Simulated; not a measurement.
# Cd2Ni6N2, a composed functional: a self-consistent calculation at fixed positions

Program: an electronic-structure code (development build), plane waves with its own PAW datasets. The cell is strained, with displaced atoms. It was generated, and needn't be a real material.

## Input

Lengths are in Å, energies in eV and positions fractional. Keys for the starting density, mixing and convergence are left out.

```yaml
crystal:
  lattice:
    - [3.705475, -0.066683, -3.814005]
    - [-0.039767, 3.726884, 0.026916]
    - [3.830283, -0.012851, 3.938813]
  atoms:
    - { symbol: Cd, position: [0.001343, 0.996395, 0.005336] }
    - { symbol: Cd, position: [0.500888, 0.004866, 0.506461] }
    - { symbol: Ni, position: [0.239396, 0.511021, 0.759903] }
    - { symbol: Ni, position: [0.745309, 0.502297, 0.256295] }
    - { symbol: Ni, position: [0.996373, 0.987117, 0.498143] }
    - { symbol: Ni, position: [0.502396, 0.99472, 0.999302] }
    - { symbol: Ni, position: [0.247896, 0.500375, 0.254309] }
    - { symbol: Ni, position: [0.750625, 0.50185, 0.746041] }
    - { symbol: "N", position: [0.999455, 0.505173, 0.501851] }
    - { symbol: "N", position: [0.494761, 0.494765, 0.996985] }
kpoints:
  mp_grid: { grid: [4, 5, 4], shift: [0.0, 0.0, 0.5] }
magnetization:
  spin_polarized: true
scf:
  occupations: { method: cold, width: 0.1057 }
hamiltonian:
  pseudopotentials: { kind: paw }
  xc: { exchange: r2scan, correlation: pbesol }
basis:
  ecutwfc: 500
```

## Result

- Free energy: -52425.4842 eV per cell, -5242.5484 eV per atom (its zero depends on the PAW datasets)
- Energy extrapolated to zero smearing: -52425.4893 eV per cell
- Valence electrons: 158
- k-points at the start of the run: 40
- Spin: collinear, with every site's spin moment under 0.01 μB

Electrons near each atom are the smooth valence density's integral over a sphere (radii in Å: Cd 1.40, Ni 1.38, N 1.02). The spheres may overlap, only waves up to 11 Å⁻¹ are summed, and the values aren't ionic charges.

| Atom | Electrons |
|---|---|
| Cd 1 | 19.08 |
| Cd 2 | 19.07 |
| Ni 3 | 18.39 |
| Ni 4 | 18.29 |
| Ni 5 | 18.46 |
| Ni 6 | 18.40 |
| Ni 7 | 18.17 |
| Ni 8 | 18.19 |
| N 9 | 5.23 |
| N 10 | 5.18 |

Long-wave Fourier components of the smooth valence density, as its integral over the cell times exp(-iG·r), in electrons:

| h k l | d, Å | Re | Im |
|---|---|---|---|
| 0 0 1 | 5.492 | -0.47 | 0.12 |
| 1 0 0 | 5.314 | 0.89 | 0.47 |
| 1 0 -1 | 3.874 | -6.74 | -1.87 |
| 1 0 1 | 3.766 | -6.92 | -2.07 |
| 0 1 0 | 3.726 | -6.94 | 3.05 |
| 0 1 -1 | 3.091 | 1.30 | -0.05 |
| 1 -1 0 | 3.088 | -1.39 | -1.15 |
| 0 1 1 | 3.076 | -0.39 | -0.17 |
| 1 1 0 | 3.015 | -0.19 | 2.18 |
| 0 0 2 | 2.746 | 5.34 | 1.33 |
| 1 -1 -1 | 2.706 | 4.83 | 5.84 |
| 1 -1 1 | 2.678 | 5.02 | -0.43 |
| 1 1 -1 | 2.666 | 4.95 | 0.87 |
| 2 0 0 | 2.657 | 5.00 | -2.65 |

This state isn't known to be the ground state.
